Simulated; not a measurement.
# BaTiO3, a composed functional: a self-consistent calculation at fixed positions

Program: an electronic-structure code (development build), plane waves with its own PAW datasets. The cell matches entry 1507757 of the Crystallography Open Database, at 0.979 times its volume per atom.

## Input

Lengths are in Å, energies in eV and positions fractional. Keys for the starting density, mixing and convergence are left out.

```yaml
crystal:
  lattice:
    - [3.97882043, 0.0, 0.0]
    - [0.0, 3.97882043, 0.0]
    - [0.0, 0.0, 3.97882043]
  atoms:
    - { symbol: Ba, position: [0.5, 0.5, 0.5] }
    - { symbol: Ti, position: [0.0, 0.0, 0.0], spin: 1.0 }
    - { symbol: O, position: [0.5, 0.0, 0.0] }
    - { symbol: O, position: [0.0, 0.5, 0.0] }
    - { symbol: O, position: [0.0, 0.0, 0.5] }
kpoints:
  mp_grid: { grid: [3, 3, 3], shift: [0, 0, 0] }
magnetization:
  spin_polarized: true
scf:
  occupations: { method: fermi_dirac, width: 0.1254 }
hamiltonian:
  pseudopotentials: { kind: paw }
  xc: { exchange: pbe, correlation: pbe, exx: { coeff: 0.227 } }
basis:
  ecutwfc: 420
```

## Result

The hybrid ran on the mesh above. Its free energy and density were then corrected to a 5×5×5 mesh, by adding the change that a PBE run showed between the two meshes.

- Free energy: -10162.6144 eV per cell, -2032.5229 eV per atom (its zero depends on the PAW datasets)
- Valence electrons: 40
- k-points at the start of the run: 4
- Spin: collinear, with every site's spin moment under 0.01 μB

Electrons near each atom are the smooth valence density's integral over a sphere (radii in Å: Ba 1.40, Ti 1.40, O 0.95). The spheres may overlap, only waves up to 11 Å⁻¹ are summed, and the values aren't ionic charges.

| Atom | Electrons |
|---|---|
| Ba 1 | 7.44 |
| Ti 2 | 11.68 |
| O 3 | 5.76 |
| O 4 | 5.76 |
| O 5 | 5.76 |

Long-wave Fourier components of the smooth valence density, as its integral over the cell times exp(-iG·r), in electrons:

| h k l | d, Å | Re | Im |
|---|---|---|---|
| 0 0 1 | 3.979 | 8.47 | 0.00 |
| 0 1 0 | 3.979 | 8.47 | 0.00 |
| 1 0 0 | 3.979 | 8.47 | 0.00 |
| 0 1 1 | 2.813 | 5.38 | 0.00 |
| 0 1 -1 | 2.813 | 5.38 | 0.00 |
| 1 0 1 | 2.813 | 5.38 | 0.00 |
| 1 0 -1 | 2.813 | 5.38 | 0.00 |
| 1 1 0 | 2.813 | 5.38 | 0.00 |
| 1 -1 0 | 2.813 | 5.38 | 0.00 |
| 1 1 1 | 2.297 | -7.09 | 0.00 |
| 1 1 -1 | 2.297 | -7.09 | 0.00 |
| 1 -1 1 | 2.297 | -7.09 | 0.00 |
| 1 -1 -1 | 2.297 | -7.09 | 0.00 |
| 0 0 2 | 1.989 | 14.7 | 0.00 |

This state isn't known to be the ground state.
